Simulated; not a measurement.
# PbTl3Pd, PBEsol: a self-consistent calculation at fixed positions

Program: an electronic-structure code (development build), plane waves with its own PAW datasets. The cell is a known structure type with other elements put in, at an estimated volume. It was generated, and needn't be a real material.

## Input

Lengths are in Å, energies in eV and positions fractional. Keys for the starting density, mixing and convergence are left out.

```yaml
crystal:
  lattice:
    - [5.25943426, 0.0, 0.0]
    - [0.0, 5.25943426, 0.0]
    - [0.0, 0.0, 5.25943426]
  atoms:
    - { symbol: Pb, position: [0.5, 0.5, 0.5] }
    - { symbol: Tl, position: [0.5, 0.0, 0.0] }
    - { symbol: Tl, position: [0.0, 0.5, 0.0] }
    - { symbol: Tl, position: [0.0, 0.0, 0.5] }
    - { symbol: Pd, position: [0.0, 0.0, 0.0] }
kpoints:
  mp_grid: { grid: [4, 4, 4], shift: [0.0, 0.0, 0.0] }
magnetization:
  spin_polarized: false
scf:
  occupations: { method: fermi_dirac, width: 0.0115 }
  lower_state_search: "off"
hamiltonian:
  pseudopotentials: { kind: paw }
  xc: pbesol
basis:
  ecutwfc: 420
```

## Result

- Free energy: -52547.8576 eV per cell, -10509.5715 eV per atom (its zero depends on the PAW datasets)
- Energy extrapolated to zero smearing: -52547.8536 eV per cell
- Valence electrons: 71
- k-points at the start of the run: 10
- Spin: not polarised

Electrons near each atom are the smooth valence density's integral over a sphere (radii in Å: Pb 1.40, Tl 1.40, Pd 1.40). The spheres may overlap, only waves up to 11 Å⁻¹ are summed, and the values aren't ionic charges.

| Atom | Electrons |
|---|---|
| Pb 1 | 11.87 |
| Tl 2 | 11.31 |
| Tl 3 | 11.31 |
| Tl 4 | 11.31 |
| Pd 5 | 17.54 |

Long-wave Fourier components of the smooth valence density, as its integral over the cell times exp(-iG·r), in electrons:

| h k l | d, Å | Re | Im |
|---|---|---|---|
| 0 0 1 | 5.259 | 14.8 | 0.00 |
| 0 1 0 | 5.259 | 14.8 | 0.00 |
| 1 0 0 | 5.259 | 14.8 | 0.00 |
| 0 1 1 | 3.719 | 14.1 | 0.00 |
| 0 1 -1 | 3.719 | 14.1 | 0.00 |
| 1 0 1 | 3.719 | 14.1 | 0.00 |
| 1 0 -1 | 3.719 | 14.1 | 0.00 |
| 1 1 0 | 3.719 | 14.1 | 0.00 |
| 1 -1 0 | 3.719 | 14.1 | 0.00 |
| 1 1 1 | 3.037 | -16.7 | 0.00 |
| 1 1 -1 | 3.037 | -16.7 | 0.00 |
| 1 -1 1 | 3.037 | -16.7 | 0.00 |
| 1 -1 -1 | 3.037 | -16.7 | 0.00 |
| 0 0 2 | 2.630 | 34.4 | 0.00 |

This state isn't known to be the ground state.
